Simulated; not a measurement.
# H2O4In2, HSE06: a self-consistent calculation at fixed positions

Program: an electronic-structure code (development build), plane waves with its own PAW datasets. The cell is strained, with displaced atoms. It was generated, and needn't be a real material.

## Input

Lengths are in Å, energies in eV and positions fractional. Keys for the starting density, mixing and convergence are left out.

```yaml
crystal:
  lattice:
    - [5.329187, -0.014974, 0.019042]
    - [-0.012981, 4.596992, -0.097699]
    - [0.011838, -0.07006, 3.314077]
  atoms:
    - { symbol: H, position: [0.517013, 0.211459, 0.000893] }
    - { symbol: H, position: [0.023305, 0.787329, 0.491315] }
    - { symbol: O, position: [0.636465, 0.018639, 0.989134] }
    - { symbol: O, position: [0.131984, 0.98741, 0.505596] }
    - { symbol: O, position: [0.359958, 0.477433, 0.01314] }
    - { symbol: O, position: [0.853893, 0.514487, 0.502694] }
    - { symbol: In, position: [0.000444, 0.266636, 0.010548] }
    - { symbol: In, position: [0.50163, 0.738321, 0.500316] }
kpoints:
  mp_grid: { grid: [2, 3, 4], shift: [0, 0, 0] }
magnetization:
  spin_polarized: false
scf:
  occupations: { method: fermi_dirac }
hamiltonian:
  pseudopotentials: { kind: paw }
  xc: hse06
basis:
  ecutwfc: 420
```

## Result

The hybrid ran on the mesh above. Its free energy and density were then corrected to a 4×4×5 mesh, by adding the change that a PBE run showed between the two meshes.

- Free energy: -13505.1691 eV per cell, -1688.1461 eV per atom (its zero depends on the PAW datasets)
- Valence electrons: 52
- k-points at the start of the run: 14
- Spin: not polarised

Electrons near each atom are the smooth valence density's integral over a sphere (radii in Å: H 0.66, O 0.95, In 1.40). The spheres may overlap, only waves up to 11 Å⁻¹ are summed, and the values aren't ionic charges.

| Atom | Electrons |
|---|---|
| H 1 | 0.83 |
| H 2 | 0.84 |
| O 3 | 5.83 |
| O 4 | 5.82 |
| O 5 | 5.74 |
| O 6 | 5.74 |
| In 7 | 11.56 |
| In 8 | 11.53 |

Long-wave Fourier components of the smooth valence density, as the integral over the cell of the density times exp(-iG·r), in electrons:

| h k l | d, Å | Re | Im |
|---|---|---|---|
| 1 0 0 | 5.329 | -0.05 | 0.29 |
| 0 1 0 | 4.594 | -1.48 | -0.46 |
| 1 -1 0 | 3.489 | 0.08 | 14.2 |
| 1 1 0 | 3.470 | -0.13 | -14.3 |
| 0 0 1 | 3.312 | -0.04 | -0.37 |
| 1 0 1 | 2.822 | 1.63 | -0.66 |
| 1 0 -1 | 2.804 | 2.54 | -0.02 |
| 0 1 -1 | 2.742 | 0.29 | -17.3 |
| 2 0 0 | 2.664 | 11.6 | -0.53 |
| 0 1 1 | 2.634 | -0.66 | -15.2 |
| 1 -1 1 | 2.447 | -1.06 | 11.2 |
| 1 1 -1 | 2.429 | -1.44 | 12.2 |
| 1 1 1 | 2.364 | -1.76 | 11.4 |
| 1 -1 -1 | 2.359 | -2.13 | 11.4 |

This state isn't known to be the ground state.
